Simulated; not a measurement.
# La2F2O2, LDA: a self-consistent calculation at fixed positions

Program: an electronic-structure code (development build), plane waves with its own PAW datasets. The cell is a slab in vacuum. It was generated, and needn't be a real material.

## Input

Lengths are in Å, energies in eV and positions fractional. Keys for the starting density, mixing and convergence are left out.

```yaml
crystal:
  lattice:
    - [4.250364, 0.0, 0.0]
    - [-2.57973, -6.597181, 0.0]
    - [0.0, 0.0, 18.57315621]
  atoms:
    - { symbol: La, position: [0.597217, 0.694724, 0.53903933] }
    - { symbol: La, position: [0.873819, 0.264447, 0.45400606] }
    - { symbol: F, position: [0.765388, 0.045322, 0.56449615] }
    - { symbol: F, position: [0.69822, 0.879784, 0.43550385] }
    - { symbol: O, position: [0.412929, 0.336466, 0.51988432] }
    - { symbol: O, position: [0.058143, 0.603589, 0.48056328] }
kpoints:
  mp_grid: { grid: [5, 3, 1], shift: [0.5, 0.5, 0.0] }
magnetization:
  spin_polarized: false
scf:
  occupations: { method: fermi_dirac }
hamiltonian:
  pseudopotentials: { kind: paw }
  xc: lda
basis:
  ecutwfc: 420
efield:
  axis: 3
  dipole_correction: true
```

## Result

- Free energy: -14857.6956 eV per cell, -2476.2826 eV per atom (its zero depends on the PAW datasets)
- Energy extrapolated to zero smearing: -14857.6956 eV per cell
- Valence electrons: 48
- k-points at the start of the run: 8
- Spin: not polarised

Electrons near each atom are the smooth valence density's integral over a sphere (radii in Å: La 1.40, F 0.96, O 0.95). The spheres may overlap, only waves up to 11 Å⁻¹ are summed, and the values aren't ionic charges.

| Atom | Electrons |
|---|---|
| La 1 | 8.24 |
| La 2 | 8.19 |
| F 3 | 6.66 |
| F 4 | 6.67 |
| O 5 | 5.53 |
| O 6 | 5.58 |

Long-wave Fourier components of the smooth valence density, as the integral over the cell of the density times exp(-iG·r), in electrons:

| h k l | d, Å | Re | Im |
|---|---|---|---|
| 0 0 1 | 18.573 | -45.3 | -0.40 |
| 0 0 2 | 9.287 | 37.8 | 0.66 |
| 0 1 0 | 6.597 | 0.24 | 0.83 |
| 0 1 1 | 6.217 | 0.30 | -0.32 |
| 0 1 -1 | 6.217 | 0.68 | -1.13 |
| 0 0 3 | 6.191 | -27.2 | -0.71 |
| 0 1 2 | 5.378 | -2.20 | -0.33 |
| 0 1 -2 | 5.378 | -2.77 | 1.14 |
| 0 0 4 | 4.643 | 15.8 | 0.55 |
| 0 1 3 | 4.514 | 4.97 | 0.98 |
| 0 1 -3 | 4.514 | 5.44 | -0.87 |
| 1 -1 0 | 4.120 | 1.35 | 15.2 |
| 1 -1 1 | 4.022 | -1.08 | -11.6 |
| 1 -1 -1 | 4.022 | -1.45 | -16.0 |

This state isn't known to be the ground state.
